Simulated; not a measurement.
# Tl2Cs2, PBE: a self-consistent calculation at fixed positions

Program: an electronic-structure code (development build), plane waves with its own PAW datasets. The cell is a known structure type with other elements put in, then strained and with its atoms displaced. It was generated, and needn't be a real material.

## Input

Lengths are in Å, energies in eV and positions fractional. Keys for the starting density, mixing and convergence are left out.

```yaml
crystal:
  lattice:
    - [4.496602, -0.022253, -0.071154]
    - [2.279674, -6.34481, -0.038129]
    - [0.081543, -0.002074, -5.047103]
  atoms:
    - { symbol: Tl, position: [0.385243, 0.222291, 0.745265] }
    - { symbol: Tl, position: [0.624912, 0.785566, 0.242944] }
    - { symbol: Cs, position: [0.127436, 0.728241, 0.759494] }
    - { symbol: Cs, position: [0.867847, 0.259905, 0.248184] }
kpoints:
  mp_grid: { grid: [4, 3, 4], shift: [0.0, 0.0, 0.0] }
magnetization:
  spin_polarized: false
scf:
  occupations: { method: fermi_dirac }
  lower_state_search: "off"
hamiltonian:
  pseudopotentials: { kind: paw }
  xc: pbe
basis:
  ecutwfc: 420
```

## Result

- Free energy: -34227.7677 eV per cell, -8556.9419 eV per atom (its zero depends on the PAW datasets)
- Energy extrapolated to zero smearing: -34227.7094 eV per cell
- Valence electrons: 44
- k-points at the start of the run: 26
- Spin: not polarised

Electrons near each atom are the smooth valence density's integral over a sphere (radii in Å: Tl 1.40, Cs 1.40). The spheres may overlap, only waves up to 11 Å⁻¹ are summed, and the values aren't ionic charges.

| Atom | Electrons |
|---|---|
| Tl 1 | 11.33 |
| Tl 2 | 11.32 |
| Cs 3 | 6.74 |
| Cs 4 | 6.74 |

Long-wave Fourier components of the smooth valence density, as its integral over the cell times exp(-iG·r), in electrons:

| h k l | d, Å | Re | Im |
|---|---|---|---|
| 0 1 0 | 6.333 | 3.06 | -0.16 |
| 0 0 1 | 5.045 | 0.56 | -0.01 |
| 1 1 0 | 4.249 | -8.58 | 1.20 |
| 1 0 0 | 4.223 | -6.71 | 0.53 |
| 0 1 1 | 3.947 | 8.19 | 0.10 |
| 0 1 -1 | 3.945 | -8.17 | 1.62 |
| 1 1 1 | 3.300 | -14.1 | 0.03 |
| 1 0 1 | 3.287 | 15.5 | 0.00 |
| 1 1 -1 | 3.202 | 13.7 | -0.41 |
| 1 0 -1 | 3.192 | -14.9 | 0.53 |
| 0 2 0 | 3.167 | -19.8 | 0.19 |
| 1 2 0 | 3.093 | 0.62 | -0.93 |
| 1 -1 0 | 3.062 | 2.46 | 0.05 |
| 0 2 1 | 2.683 | 5.17 | -0.02 |

This state isn't known to be the ground state.
